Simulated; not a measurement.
# PdF6Zn, PBE: a self-consistent calculation at fixed positions

Program: an electronic-structure code (development build), plane waves with its own PAW datasets. The cell is a known structure type with other elements put in, at an estimated volume. It was generated, and needn't be a real material.

## Input

Lengths are in Å, energies in eV and positions fractional. Keys for the starting density, mixing and convergence are left out.

```yaml
crystal:
  lattice:
    - [2.472232, 4.282024, 0.0]
    - [-2.472232, 4.282024, 0.0]
    - [0.0, -2.854683, 4.573797]
  atoms:
    - { symbol: Pd, position: [0.0, 0.0, 0.0] }
    - { symbol: F, position: [0.234, 0.644, 0.745] }
    - { symbol: F, position: [0.867, 0.234, 0.745] }
    - { symbol: F, position: [0.644, 0.867, 0.745] }
    - { symbol: F, position: [0.766, 0.356, 0.255] }
    - { symbol: F, position: [0.133, 0.766, 0.255] }
    - { symbol: F, position: [0.356, 0.133, 0.255] }
    - { symbol: Zn, position: [0.5, 0.5, 0.5] }
kpoints:
  mp_grid: { grid: [5, 5, 4], shift: [0.5, 0.5, 0.0] }
magnetization:
  spin_polarized: false
scf:
  occupations: { method: gaussian, width: 0.2101 }
  lower_state_search: "off"
hamiltonian:
  pseudopotentials: { kind: paw }
  xc: pbe
basis:
  ecutwfc: 420
```

## Result

- Free energy: -15138.1612 eV per cell, -1892.2701 eV per atom (its zero depends on the PAW datasets)
- Energy extrapolated to zero smearing: -15138.1612 eV per cell
- Valence electrons: 72
- k-points at the start of the run: 51
- Spin: not polarised

Electrons near each atom are the smooth valence density's integral over a sphere (radii in Å: Pd 1.40, F 0.96, Zn 1.40). The spheres may overlap, only waves up to 11 Å⁻¹ are summed, and the values aren't ionic charges.

| Atom | Electrons |
|---|---|
| Pd 1 | 18.47 |
| F 2 | 6.75 |
| F 3 | 6.75 |
| F 4 | 6.75 |
| F 5 | 6.75 |
| F 6 | 6.75 |
| F 7 | 6.75 |
| Zn 8 | 12.09 |

Long-wave Fourier components of the smooth valence density, as its integral over the cell times exp(-iG·r), in electrons:

| h k l | d, Å | Re | Im |
|---|---|---|---|
| 0 0 1 | 4.574 | 3.26 | 0.00 |
| 0 1 0 | 4.088 | 6.00 | 0.00 |
| 1 0 0 | 4.088 | 6.00 | 0.00 |
| 1 1 -1 | 4.088 | 6.00 | 0.00 |
| 0 1 -1 | 3.633 | 28.0 | 0.00 |
| 1 0 -1 | 3.633 | 28.0 | 0.00 |
| 1 1 0 | 3.633 | 28.0 | 0.00 |
| 0 1 1 | 2.677 | 12.6 | 0.00 |
| 1 0 1 | 2.677 | 12.6 | 0.00 |
| 1 1 -2 | 2.677 | 12.6 | 0.00 |
| 1 2 -1 | 2.472 | 4.11 | 0.00 |
| 1 -1 0 | 2.472 | 4.11 | 0.00 |
| 2 1 -1 | 2.472 | 4.11 | 0.00 |
| 0 1 -2 | 2.311 | 0.03 | 0.00 |

This state isn't known to be the ground state.
